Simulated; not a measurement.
# GaBaGeH, RPBE: a self-consistent calculation at fixed positions

Program: an electronic-structure code (development build), plane waves with its own PAW datasets. The cell is disordered. It was generated, and needn't be a real material.

## Input

Lengths are in Å, energies in eV and positions fractional. Keys for the starting density, mixing and convergence are left out.

```yaml
crystal:
  lattice:
    - [4.802756, 0.016151, 0.753973]
    - [0.220919, 4.5415, 0.598434]
    - [0.920531, -0.595723, 4.606957]
  atoms:
    - { symbol: Ga, position: [0.606231, 0.938309, 0.609649] }
    - { symbol: Ba, position: [0.361941, 0.507958, 0.200436] }
    - { symbol: Ge, position: [0.033831, 0.141742, 0.822612] }
    - { symbol: H, position: [0.048456, 0.029119, 0.38887] }
kpoints:
  mp_grid: { grid: [4, 4, 4], shift: [0.0, 0.5, 0.5] }
magnetization:
  spin_polarized: false
scf:
  occupations: { method: fermi_dirac }
  lower_state_search: "off"
hamiltonian:
  pseudopotentials: { kind: paw }
  xc: rpbe
basis:
  ecutwfc: 420
```

## Result

- Free energy: -14064.5888 eV per cell, -3516.1472 eV per atom (its zero depends on the PAW datasets)
- Energy extrapolated to zero smearing: -14064.5553 eV per cell
- Valence electrons: 38
- k-points at the start of the run: 32
- Spin: not polarised

Electrons near each atom are the smooth valence density's integral over a sphere (radii in Å: Ga 1.40, Ba 1.40, Ge 1.40, H 0.66). The spheres may overlap, only waves up to 11 Å⁻¹ are summed, and the values aren't ionic charges.

| Atom | Electrons |
|---|---|
| Ga 1 | 11.81 |
| Ba 2 | 7.37 |
| Ge 3 | 12.69 |
| H 4 | 0.58 |

Long-wave Fourier components of the smooth valence density, as its integral over the cell times exp(-iG·r), in electrons:

| h k l | d, Å | Re | Im |
|---|---|---|---|
| 0 1 0 | 4.574 | 12.3 | -4.78 |
| 1 0 0 | 4.556 | -0.14 | -0.52 |
| 0 0 1 | 4.449 | -2.07 | 11.2 |
| 1 0 1 | 3.925 | 3.60 | 0.26 |
| 1 1 0 | 3.350 | -1.22 | -3.86 |
| 0 1 -1 | 3.211 | -10.5 | -20.3 |
| 0 1 1 | 3.168 | -0.73 | 8.09 |
| 1 -1 0 | 3.119 | 6.06 | 17.0 |
| 1 1 1 | 3.055 | 17.4 | -9.00 |
| 1 -1 1 | 2.908 | -1.16 | -1.03 |
| 1 0 -1 | 2.747 | 12.0 | -10.5 |
| 1 1 -1 | 2.410 | 1.03 | -1.04 |
| 2 0 1 | 2.386 | 11.0 | 13.2 |
| 1 0 2 | 2.340 | 0.41 | 16.7 |

This state isn't known to be the ground state.
